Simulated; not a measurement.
# Co2O2Br2, ωPBEh: a self-consistent calculation at fixed positions

Program: an electronic-structure code (development build), plane waves with its own PAW datasets. The cell is a known structure type with other elements put in, at an estimated volume. It was generated, and needn't be a real material.

## Input

Lengths are in Å, energies in eV and positions fractional. Keys for the starting density, mixing and convergence are left out.

```yaml
crystal:
  lattice:
    - [3.69600815, 0.0, 0.0]
    - [0.0, 3.40321609, 0.0]
    - [0.0, 0.0, 8.32406896]
  atoms:
    - { symbol: Co, position: [0.25, 0.75, 0.1108], spin: 3.0 }
    - { symbol: Co, position: [0.75, 0.25, 0.8892], spin: -3.0 }
    - { symbol: O, position: [0.25, 0.25, 0.945], spin: 0.0 }
    - { symbol: O, position: [0.75, 0.75, 0.055], spin: 0.0 }
    - { symbol: Br, position: [0.25, 0.25, 0.328], spin: 0.0 }
    - { symbol: Br, position: [0.75, 0.75, 0.672], spin: 0.0 }
kpoints:
  mp_grid: { grid: [5, 5, 2], shift: [0, 0, 0] }
magnetization:
  spin_polarized: true
scf:
  occupations: { method: fermi_dirac }
hamiltonian:
  pseudopotentials: { kind: paw }
  xc: wpbeh
basis:
  ecutwfc: 420
```

## Result

- Free energy: -16953.7573 eV per cell, -2825.6262 eV per atom (its zero depends on the PAW datasets)
- Energy extrapolated to zero smearing: -16953.7570 eV per cell
- Valence electrons: 60
- k-points at the start of the run: 18
- Spin: collinear
- Total spin moment of the cell: about 0.0 μB

Electrons near each atom are the smooth valence density's integral over a sphere (radii in Å: Co 1.39, O 0.95, Br 1.40). The spheres may overlap, only waves up to 11 Å⁻¹ are summed, and the values aren't ionic charges. The spin moments are the program's own, from other spheres that don't overlap.

| Atom | Electrons | Spin moment, μB |
|---|---|---|
| Co 1 | 16.57 | 2.96 |
| Co 2 | 16.57 | -2.96 |
| O 3 | 5.73 | -0.17 |
| O 4 | 5.73 | 0.17 |
| Br 5 | 6.12 | 0.23 |
| Br 6 | 6.12 | -0.23 |

Long-wave Fourier components of the smooth valence density, as its integral over the cell times exp(-iG·r), in electrons:

| h k l | d, Å | Re | Im |
|---|---|---|---|
| 0 0 1 | 8.324 | 29.7 | 0.00 |
| 0 0 2 | 4.162 | 7.93 | 0.00 |
| 1 0 1 | 3.378 | -19.5 | 0.00 |
| 1 0 -1 | 3.378 | 19.5 | 0.00 |
| 0 1 1 | 3.150 | 13.7 | 0.00 |
| 0 1 -1 | 3.150 | -13.7 | 0.00 |
| 0 0 3 | 2.775 | -2.53 | 0.00 |
| 1 0 2 | 2.764 | -13.9 | 0.00 |
| 1 0 -2 | 2.764 | 13.9 | 0.00 |
| 0 1 2 | 2.635 | 31.2 | 0.00 |
| 0 1 -2 | 2.635 | -31.2 | 0.00 |
| 1 1 0 | 2.504 | 10.7 | 0.00 |
| 1 -1 0 | 2.504 | -10.7 | 0.00 |
| 1 1 1 | 2.397 | 11.1 | 0.00 |

This state isn't known to be the ground state. A hybrid can settle in a wrong state on a partly filled d or f shell, so these values are doubtful.
